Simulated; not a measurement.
# O7Mg2P2, a composed functional: a self-consistent calculation at fixed positions

Program: an electronic-structure code (development build), plane waves with its own PAW datasets. The cell is a slab in vacuum. It was generated, and needn't be a real material.

## Input

Lengths are in Å, energies in eV and positions fractional. Keys for the starting density, mixing and convergence are left out.

```yaml
crystal:
  lattice:
    - [4.592325, 0.0, 0.0]
    - [0.784216, -5.250688, 0.0]
    - [0.0, 0.0, 21.17964068]
  atoms:
    - { symbol: O, position: [0.106648, 0.883279, 0.49773543] }
    - { symbol: O, position: [0.483961, 0.853395, 0.5902754] }
    - { symbol: O, position: [0.81689, 0.49152, 0.47969514] }
    - { symbol: O, position: [0.723312, 0.891092, 0.40132881] }
    - { symbol: O, position: [0.414149, 0.230971, 0.51654242] }
    - { symbol: Mg, position: [0.67902, 0.498733, 0.56941284] }
    - { symbol: Mg, position: [0.527334, 0.251342, 0.426359] }
    - { symbol: P, position: [0.28086, 0.033907, 0.54721947] }
    - { symbol: P, position: [0.964788, 0.695734, 0.44487083] }
    - { symbol: O, position: [0.979403, 0.173738, 0.59867119] }
    - { symbol: O, position: [0.225197, 0.568698, 0.4020664] }
kpoints:
  mp_grid: { grid: [4, 4, 1], shift: [0.5, 0.5, 0.0] }
magnetization:
  spin_polarized: false
scf:
  occupations: { method: fermi_dirac }
  lower_state_search: "off"
hamiltonian:
  pseudopotentials: { kind: paw }
  xc: { exchange: r2scan, correlation: pbe }
efield:
  axis: 3
  dipole_correction: true
basis:
  ecutwfc: 500
```

## Result

- Free energy: -9358.2015 eV per cell, -850.7456 eV per atom (its zero depends on the PAW datasets)
- Energy extrapolated to zero smearing: -9358.2015 eV per cell
- Valence electrons: 72
- k-points at the start of the run: 8
- Spin: not polarised

Electrons near each atom are the smooth valence density's integral over a sphere (radii in Å: O 0.95, Mg 1.40, P 1.39). The spheres may overlap, only waves up to 11 Å⁻¹ are summed, and the values aren't ionic charges.

| Atom | Electrons |
|---|---|
| O 1 | 6.00 |
| O 2 | 5.92 |
| O 3 | 5.95 |
| O 4 | 5.77 |
| O 5 | 6.08 |
| Mg 6 | 9.12 |
| Mg 7 | 9.13 |
| P 8 | 8.89 |
| P 9 | 8.16 |
| O 10 | 5.65 |
| O 11 | 5.87 |

Long-wave Fourier components of the smooth valence density, as the integral over the cell of the density times exp(-iG·r), in electrons:

| h k l | d, Å | Re | Im |
|---|---|---|---|
| 0 0 1 | 21.180 | -64.4 | -0.89 |
| 0 0 2 | 10.590 | 44.6 | 1.26 |
| 0 0 3 | 7.060 | -19.3 | -0.91 |
| 0 0 4 | 5.295 | -3.26 | -0.02 |
| 0 1 0 | 5.251 | -1.80 | -2.84 |
| 0 1 1 | 5.096 | 4.20 | 5.34 |
| 0 1 -1 | 5.096 | -0.16 | 0.66 |
| 0 1 2 | 4.704 | -5.55 | -6.98 |
| 0 1 -2 | 4.704 | 0.66 | 0.34 |
| 1 0 0 | 4.542 | -7.44 | 5.54 |
| 1 0 1 | 4.441 | 5.92 | -4.21 |
| 1 0 -1 | 4.441 | 7.32 | -5.29 |
| 0 0 5 | 4.236 | 16.9 | 1.04 |
| 0 1 3 | 4.213 | 4.78 | 6.80 |

This state isn't known to be the ground state.
